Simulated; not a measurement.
# Br2Se2, PBE with spin-orbit coupling: a self-consistent calculation at fixed positions

Program: an electronic-structure code (development build), plane waves with its own PAW datasets. The cell is a known structure type with other elements put in, at an estimated volume. It was generated, and needn't be a real material.

## Input

Lengths are in Å, energies in eV and positions fractional. Keys for the starting density, mixing and convergence are left out.

```yaml
crystal:
  lattice:
    - [4.458108, 0.0, 0.0]
    - [-2.229054, 3.860836, 0.0]
    - [0.0, 0.0, 7.27812]
  atoms:
    - { symbol: Br, position: [0.33333, 0.66667, 0.0] }
    - { symbol: Br, position: [0.66666, 0.33333, 0.5] }
    - { symbol: Se, position: [0.33333, 0.66667, 0.385] }
    - { symbol: Se, position: [0.66666, 0.33333, 0.885] }
kpoints:
  mp_grid: { grid: [5, 5, 3], shift: [0.0, 0.0, 0.5] }
magnetization:
  noncollinear: true
  spin_orbit: true
scf:
  occupations: { method: fermi_dirac }
hamiltonian:
  pseudopotentials: { kind: paw_fr }
  xc: pbe
basis:
  ecutwfc: 420
```

## Result

- Free energy: -16502.1866 eV per cell, -4125.5466 eV per atom (its zero depends on the PAW datasets)
- Energy extrapolated to zero smearing: -16502.1092 eV per cell
- Valence electrons: 46
- k-points at the start of the run: 10
- Spin: spinor wavefunctions, with every site's spin moment under 0.01 μB

Electrons near each atom are the smooth valence density's integral over a sphere (radii in Å: Br 1.40, Se 1.40). The spheres may overlap, only waves up to 11 Å⁻¹ are summed, and the values aren't ionic charges.

| Atom | Electrons |
|---|---|
| Br 1 | 5.95 |
| Br 2 | 5.95 |
| Se 3 | 14.73 |
| Se 4 | 14.73 |

Long-wave Fourier components of the smooth valence density, as its integral over the cell times exp(-iG·r), in electrons:

| h k l | d, Å | Re | Im |
|---|---|---|---|
| 0 1 0 | 3.861 | -16.4 | 0.00 |
| 1 0 0 | 3.861 | -16.4 | 0.00 |
| 1 -1 0 | 3.861 | -16.4 | 0.00 |
| 0 0 2 | 3.639 | 10.4 | 23.9 |
| 0 1 1 | 3.411 | 13.3 | -9.23 |
| 0 1 -1 | 3.411 | -13.3 | -9.23 |
| 1 0 1 | 3.411 | -13.3 | 9.23 |
| 1 0 -1 | 3.411 | 13.3 | 9.23 |
| 1 -1 1 | 3.411 | 13.3 | -9.23 |
| 1 -1 -1 | 3.411 | -13.3 | -9.23 |
| 0 1 2 | 2.648 | -3.36 | -9.83 |
| 0 1 -2 | 2.648 | -3.36 | 9.83 |
| 1 0 2 | 2.648 | -3.36 | -9.83 |
| 1 0 -2 | 2.648 | -3.36 | 9.83 |

This state isn't known to be the ground state.
